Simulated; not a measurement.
# Lu2K2Se2, r2SCAN: a self-consistent calculation at fixed positions

Program: an electronic-structure code (development build), plane waves with its own PAW datasets. The cell is a known structure type with other elements put in, at an estimated volume. It was generated, and needn't be a real material.

## Input

Lengths are in Å, energies in eV and positions fractional. Keys for the starting density, mixing and convergence are left out.

```yaml
crystal:
  lattice:
    - [4.786745, 0.0, 0.0]
    - [0.0, 4.786745, 0.0]
    - [0.0, 0.0, 7.673416]
  atoms:
    - { symbol: Lu, position: [0.75, 0.25, 0.0] }
    - { symbol: Lu, position: [0.25, 0.75, 0.0] }
    - { symbol: K, position: [0.25, 0.25, 0.6453] }
    - { symbol: K, position: [0.75, 0.75, 0.3547] }
    - { symbol: Se, position: [0.25, 0.25, 0.1996] }
    - { symbol: Se, position: [0.75, 0.75, 0.8004] }
kpoints:
  mp_grid: { grid: [4, 4, 3], shift: [0.0, 0.0, 0.5] }
magnetization:
  spin_polarized: false
scf:
  occupations: { method: fermi_dirac, width: 0.0129 }
  lower_state_search: "off"
hamiltonian:
  pseudopotentials: { kind: paw }
  xc: r2scan
basis:
  ecutwfc: 500
```

## Result

- Free energy: -43533.3470 eV per cell, -7255.5578 eV per atom (its zero depends on the PAW datasets)
- Energy extrapolated to zero smearing: -43533.3457 eV per cell
- Valence electrons: 100
- k-points at the start of the run: 12
- Spin: not polarised

Electrons near each atom are the smooth valence density's integral over a sphere (radii in Å: Lu 1.40, K 1.40, Se 1.40). The spheres may overlap, only waves up to 11 Å⁻¹ are summed, and the values aren't ionic charges.

| Atom | Electrons |
|---|---|
| Lu 1 | 22.96 |
| Lu 2 | 22.96 |
| K 3 | 7.88 |
| K 4 | 7.88 |
| Se 5 | 15.13 |
| Se 6 | 15.13 |

Long-wave Fourier components of the smooth valence density, as its integral over the cell times exp(-iG·r), in electrons:

| h k l | d, Å | Re | Im |
|---|---|---|---|
| 0 0 1 | 7.673 | 46.3 | 0.00 |
| 0 1 1 | 4.061 | -14.4 | 0.00 |
| 0 1 -1 | 4.061 | 14.4 | 0.00 |
| 1 0 1 | 4.061 | -14.4 | 0.00 |
| 1 0 -1 | 4.061 | 14.4 | 0.00 |
| 0 0 2 | 3.837 | 15.7 | 0.00 |
| 1 1 0 | 3.385 | 1.77 | 0.00 |
| 1 -1 0 | 3.385 | -1.77 | 0.00 |
| 1 1 1 | 3.097 | 34.4 | 0.00 |
| 1 1 -1 | 3.097 | 34.4 | 0.00 |
| 1 -1 1 | 3.097 | -34.4 | 0.00 |
| 1 -1 -1 | 3.097 | -34.4 | 0.00 |
| 0 1 2 | 2.994 | -22.5 | 0.00 |
| 0 1 -2 | 2.994 | 22.5 | 0.00 |

This state isn't known to be the ground state.
